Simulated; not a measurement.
# Pb4Te2O10, PBEsol: a self-consistent calculation at fixed positions

Program: an electronic-structure code (development build), plane waves with its own PAW datasets. The cell is a slab in vacuum. It was generated, and needn't be a real material.

## Input

Lengths are in Å, energies in eV and positions fractional. Keys for the starting density, mixing and convergence are left out.

```yaml
crystal:
  lattice:
    - [7.149359, 0.0, 0.0]
    - [1.527305, -9.321084, 0.0]
    - [0.0, 0.0, 20.24836517]
  atoms:
    - { symbol: Pb, position: [0.954945, 0.696362, 0.53545555] }
    - { symbol: Pb, position: [0.689122, 0.133707, 0.56411217] }
    - { symbol: Pb, position: [0.49768, 0.840465, 0.48279114] }
    - { symbol: Pb, position: [0.766289, 0.41752, 0.45228641] }
    - { symbol: Te, position: [0.014291, 0.97046, 0.42897768] }
    - { symbol: Te, position: [0.232095, 0.251152, 0.51096663] }
    - { symbol: O, position: [0.26663, 0.726871, 0.58021302] }
    - { symbol: O, position: [0.147768, 0.340109, 0.42803353] }
    - { symbol: O, position: [0.191223, 0.792869, 0.44244137] }
    - { symbol: O, position: [0.900357, 0.619015, 0.41978698] }
    - { symbol: O, position: [0.852046, 0.931936, 0.49290391] }
    - { symbol: O, position: [0.472309, 0.223042, 0.47564778] }
    - { symbol: O, position: [0.601025, 0.609141, 0.52779314] }
    - { symbol: O, position: [0.970233, 0.315675, 0.5320418] }
    - { symbol: O, position: [0.277212, 0.44625, 0.52828559] }
    - { symbol: O, position: [0.178122, 0.057799, 0.48491094] }
kpoints:
  mp_grid: { grid: [3, 2, 1], shift: [0.5, 0.5, 0.0] }
magnetization:
  spin_polarized: false
scf:
  occupations: { method: cold, width: 0.0513 }
  lower_state_search: "off"
hamiltonian:
  pseudopotentials: { kind: paw }
  xc: pbesol
efield:
  axis: 3
  dipole_correction: true
basis:
  ecutwfc: 420
```

## Result

- Free energy: -66408.8630 eV per cell, -4150.5539 eV per atom (its zero depends on the PAW datasets)
- Energy extrapolated to zero smearing: -66408.8611 eV per cell
- Valence electrons: 148
- k-points at the start of the run: 3
- Spin: not polarised

Electrons near each atom are the smooth valence density's integral over a sphere (radii in Å: Pb 1.40, Te 1.40, O 0.95). The spheres may overlap, only waves up to 11 Å⁻¹ are summed, and the values aren't ionic charges.

| Atom | Electrons |
|---|---|
| Pb 1 | 11.78 |
| Pb 2 | 11.76 |
| Pb 3 | 11.79 |
| Pb 4 | 11.84 |
| Te 5 | 14.73 |
| Te 6 | 15.16 |
| O 7 | 5.24 |
| O 8 | 5.52 |
| O 9 | 5.56 |
| O 10 | 5.34 |
| O 11 | 5.74 |
| O 12 | 5.64 |
| O 13 | 5.34 |
| O 14 | 5.62 |
| O 15 | 5.45 |
| O 16 | 5.75 |

Long-wave Fourier components of the smooth valence density, as the integral over the cell of the density times exp(-iG·r), in electrons:

| h k l | d, Å | Re | Im |
|---|---|---|---|
| 0 0 1 | 20.248 | -140 | -6.04 |
| 0 0 2 | 10.124 | 116 | 10.4 |
| 0 1 0 | 9.321 | 6.47 | -3.39 |
| 0 1 1 | 8.467 | -4.83 | 1.97 |
| 0 1 -1 | 8.467 | -7.07 | 5.81 |
| 1 0 0 | 7.055 | 21.7 | -4.33 |
| 0 1 2 | 6.857 | 2.57 | -1.30 |
| 0 1 -2 | 6.857 | 6.65 | -9.07 |
| 0 0 3 | 6.750 | -84.6 | -11.8 |
| 1 0 1 | 6.662 | -20.1 | -3.82 |
| 1 0 -1 | 6.662 | -18.4 | 12.8 |
| 1 1 0 | 6.122 | -4.08 | 0.08 |
| 1 1 1 | 5.860 | -2.02 | -0.05 |
| 1 1 -1 | 5.860 | 12.9 | 1.25 |

This state isn't known to be the ground state.
